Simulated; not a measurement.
# F6AgSn, RPBE with spin-orbit coupling: a self-consistent calculation at fixed positions

Program: an electronic-structure code (development build), plane waves with its own PAW datasets. The cell is strained, with displaced atoms. It was generated, and needn't be a real material.

## Input

Lengths are in Å, energies in eV and positions fractional. Keys for the starting density, mixing and convergence are left out.

```yaml
crystal:
  lattice:
    - [5.425619, -0.123633, 0.039001]
    - [-2.746134, 4.606595, 0.014452]
    - [0.173821, -2.677354, 4.79313]
  atoms:
    - { symbol: F, position: [0.222443, 0.827002, 0.729604] }
    - { symbol: F, position: [0.769165, 0.162171, 0.304737] }
    - { symbol: F, position: [0.586734, 0.447281, 0.745825] }
    - { symbol: F, position: [0.424559, 0.607105, 0.285197] }
    - { symbol: F, position: [0.884815, 0.106177, 0.749574] }
    - { symbol: F, position: [0.129416, 0.86152, 0.253674] }
    - { symbol: Ag, position: [0.974141, 0.026511, 0.044871] }
    - { symbol: Sn, position: [0.48981, 0.942497, 0.493877] }
kpoints:
  mp_grid: { grid: [4, 5, 4], shift: [0.0, 0.0, 0.0] }
magnetization:
  noncollinear: true
  spin_orbit: true
scf:
  occupations: { method: cold, width: 0.0165 }
hamiltonian:
  pseudopotentials: { kind: paw_fr }
  xc: rpbe
basis:
  ecutwfc: 420
```

## Result

- Free energy: -18491.1318 eV per cell, -2311.3915 eV per atom (its zero depends on the PAW datasets)
- Energy extrapolated to zero smearing: -18491.1316 eV per cell
- Valence electrons: 75
- k-points at the start of the run: 42
- Spin: spinor wavefunctions, with every site's spin moment under 0.01 μB

Electrons near each atom are the smooth valence density's integral over a sphere (radii in Å: F 0.96, Ag 1.40, Sn 1.40). The spheres may overlap, only waves up to 11 Å⁻¹ are summed, and the values aren't ionic charges.

| Atom | Electrons |
|---|---|
| F 1 | 6.73 |
| F 2 | 6.82 |
| F 3 | 6.66 |
| F 4 | 7.20 |
| F 5 | 6.72 |
| F 6 | 6.69 |
| Ag 7 | 18.15 |
| Sn 8 | 14.39 |

Long-wave Fourier components of the smooth valence density, as its integral over the cell times exp(-iG·r), in electrons:

| h k l | d, Å | Re | Im |
|---|---|---|---|
| 0 0 1 | 4.812 | -0.19 | -4.16 |
| 1 -1 0 | 4.497 | 1.88 | 8.71 |
| 1 0 0 | 4.467 | 4.80 | 1.84 |
| 0 1 -1 | 4.223 | 1.09 | -0.69 |
| 0 1 0 | 3.984 | 27.6 | 3.90 |
| 1 -1 1 | 3.936 | 30.7 | -0.56 |
| 1 0 -1 | 3.745 | 25.6 | 4.98 |
| 1 0 1 | 2.944 | 18.5 | -0.53 |
| 1 -1 -1 | 2.878 | 13.9 | 0.35 |
| 0 1 -2 | 2.716 | 12.4 | 3.85 |
| 2 -1 0 | 2.710 | 2.68 | 4.91 |
| 1 -2 1 | 2.675 | -1.46 | -1.74 |
| 1 1 -1 | 2.601 | 10.3 | 4.97 |
| 0 1 1 | 2.529 | 6.33 | -7.71 |

A later search on this cell and these settings reached a state 22 meV per atom lower, so the state above isn't the ground state.
